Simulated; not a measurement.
# GeAs2S6K2, PBE: a self-consistent calculation at fixed positions

Program: an electronic-structure code (development build), plane waves with its own PAW datasets. The cell is a known structure type with other elements put in, then strained and with its atoms displaced. It was generated, and needn't be a real material.

## Input

Lengths are in Å, energies in eV and positions fractional. Keys for the starting density, mixing and convergence are left out.

```yaml
crystal:
  lattice:
    - [3.165199, 5.611405, -0.167656]
    - [-3.272791, 5.673524, -0.133929]
    - [-0.036173, -0.186744, 6.970956]
  atoms:
    - { symbol: Ge, position: [0.999001, 0.997234, 0.996062] }
    - { symbol: As, position: [0.333362, 0.331916, 0.072383] }
    - { symbol: As, position: [0.660368, 0.668881, 0.930604] }
    - { symbol: S, position: [0.116896, 0.22469, 0.22386] }
    - { symbol: S, position: [0.660756, 0.117724, 0.221806] }
    - { symbol: S, position: [0.225089, 0.660401, 0.228117] }
    - { symbol: S, position: [0.887354, 0.779227, 0.772323] }
    - { symbol: S, position: [0.336575, 0.891035, 0.778995] }
    - { symbol: S, position: [0.776006, 0.339987, 0.771258] }
    - { symbol: K, position: [0.333402, 0.330899, 0.604974] }
    - { symbol: K, position: [0.668517, 0.665706, 0.393207] }
kpoints:
  mp_grid: { grid: [3, 3, 3], shift: [0.0, 0.0, 0.0] }
magnetization:
  spin_polarized: false
scf:
  occupations: { method: tetrahedron }
  lower_state_search: "off"
hamiltonian:
  pseudopotentials: { kind: paw }
  xc: pbe
basis:
  ecutwfc: 420
```

## Result

- Free energy: -22500.2441 eV per cell, -2045.4767 eV per atom (its zero depends on the PAW datasets)
- Valence electrons: 98
- k-points at the start of the run: 14
- Spin: not polarised

Electrons near each atom are the smooth valence density's integral over a sphere (radii in Å: Ge 1.40, As 1.40, S 1.32, K 1.40). The spheres may overlap, only waves up to 11 Å⁻¹ are summed, and the values aren't ionic charges.

| Atom | Electrons |
|---|---|
| Ge 1 | 12.86 |
| As 2 | 14.58 |
| As 3 | 14.47 |
| S 4 | 5.41 |
| S 5 | 5.48 |
| S 6 | 5.42 |
| S 7 | 5.36 |
| S 8 | 5.48 |
| S 9 | 5.42 |
| K 10 | 7.86 |
| K 11 | 7.86 |

Long-wave Fourier components of the smooth valence density, as its integral over the cell times exp(-iG·r), in electrons:

| h k l | d, Å | Re | Im |
|---|---|---|---|
| 0 0 1 | 6.963 | 29.9 | 0.02 |
| 0 1 0 | 5.637 | -4.12 | -0.06 |
| 1 1 0 | 5.636 | -4.42 | 0.11 |
| 1 0 0 | 5.543 | -4.84 | -0.29 |
| 1 1 -1 | 4.500 | -2.26 | -0.63 |
| 0 1 -1 | 4.418 | 14.8 | -0.44 |
| 1 0 -1 | 4.415 | 13.8 | -0.55 |
| 0 1 1 | 4.345 | -1.85 | 1.03 |
| 1 1 1 | 4.270 | 14.4 | 0.43 |
| 1 0 1 | 4.263 | -2.72 | 0.18 |
| 0 0 2 | 3.482 | 7.92 | 0.14 |
| 1 2 0 | 3.273 | 34.9 | 0.93 |
| 1 -1 0 | 3.218 | 34.8 | -0.02 |
| 2 1 0 | 3.217 | 34.8 | 1.30 |

This state isn't known to be the ground state.
